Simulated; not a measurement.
# Pd3S2O8H, a composed functional: a self-consistent calculation at fixed positions

Program: an electronic-structure code (development build), plane waves with its own PAW datasets. The cell is a known structure type with other elements put in, then strained and with its atoms displaced. It was generated, and needn't be a real material.

## Input

Lengths are in Å, energies in eV and positions fractional. Keys for the starting density, mixing and convergence are left out.

```yaml
crystal:
  lattice:
    - [4.477679, 2.704085, 0.021738]
    - [4.483179, -2.713465, 0.082427]
    - [2.575074, 0.071402, -6.619664]
  atoms:
    - { symbol: Pd, position: [0.007431, 0.002253, 0.002806] }
    - { symbol: Pd, position: [0.187798, 0.202022, 0.39026] }
    - { symbol: Pd, position: [0.814812, 0.791835, 0.609341] }
    - { symbol: S, position: [0.426544, 0.423686, 0.761676] }
    - { symbol: S, position: [0.569998, 0.572568, 0.23295] }
    - { symbol: O, position: [0.68777, 0.277749, 0.32014] }
    - { symbol: O, position: [0.7278, 0.309415, 0.691933] }
    - { symbol: O, position: [0.3158, 0.727705, 0.694444] }
    - { symbol: O, position: [0.261149, 0.690852, 0.313201] }
    - { symbol: O, position: [0.38241, 0.398422, 0.980058] }
    - { symbol: O, position: [0.617907, 0.618365, 0.014527] }
    - { symbol: O, position: [0.30486, 0.289686, 0.727272] }
    - { symbol: O, position: [0.704977, 0.718882, 0.266424] }
    - { symbol: H, position: [0.499489, 0.500034, 0.004357] }
kpoints:
  mp_grid: { grid: [4, 4, 3], shift: [0.0, 0.0, 0.0] }
magnetization:
  spin_polarized: false
scf:
  occupations: { method: fermi_dirac }
  lower_state_search: "off"
hamiltonian:
  pseudopotentials: { kind: paw }
  xc:
    exchange: { pbe: { weight: 1.0, kappa: 1.15, mu: 0.1118 } }
    correlation: pbesol
basis:
  ecutwfc: 420
```

## Result

- Free energy: -26939.7503 eV per cell, -1924.2679 eV per atom (its zero depends on the PAW datasets)
- Energy extrapolated to zero smearing: -26939.4249 eV per cell
- Valence electrons: 115
- k-points at the start of the run: 26
- Spin: not polarised

Electrons near each atom are the smooth valence density's integral over a sphere (radii in Å: Pd 1.40, S 1.32, O 0.95, H 0.66). The spheres may overlap, only waves up to 11 Å⁻¹ are summed, and the values aren't ionic charges.

| Atom | Electrons |
|---|---|
| Pd 1 | 16.74 |
| Pd 2 | 16.73 |
| Pd 3 | 16.74 |
| S 4 | 12.58 |
| S 5 | 11.76 |
| O 6 | 6.02 |
| O 7 | 6.07 |
| O 8 | 6.02 |
| O 9 | 5.98 |
| O 10 | 6.15 |
| O 11 | 6.13 |
| O 12 | 6.29 |
| O 13 | 6.09 |
| H 14 | 1.24 |

Long-wave Fourier components of the smooth valence density, as its integral over the cell times exp(-iG·r), in electrons:

| h k l | d, Å | Re | Im |
|---|---|---|---|
| 0 0 1 | 6.648 | -5.84 | 0.11 |
| 0 1 0 | 4.571 | -0.76 | 0.40 |
| 1 0 0 | 4.530 | 2.07 | -0.73 |
| 1 1 1 | 4.294 | 8.71 | -0.94 |
| 1 1 0 | 4.194 | 9.64 | -0.50 |
| 1 0 1 | 4.170 | -4.57 | -1.66 |
| 0 1 1 | 4.113 | -2.57 | -0.30 |
| 0 1 -1 | 3.495 | 4.59 | 1.39 |
| 1 0 -1 | 3.426 | 2.61 | 0.37 |
| 0 0 2 | 3.324 | -0.76 | 0.10 |
| 1 1 2 | 3.213 | 12.5 | -0.47 |
| 1 1 -1 | 3.091 | 37.2 | -1.22 |
| 1 0 2 | 2.994 | 37.1 | -0.68 |
| 0 1 2 | 2.941 | 36.1 | -0.40 |

This state isn't known to be the ground state.
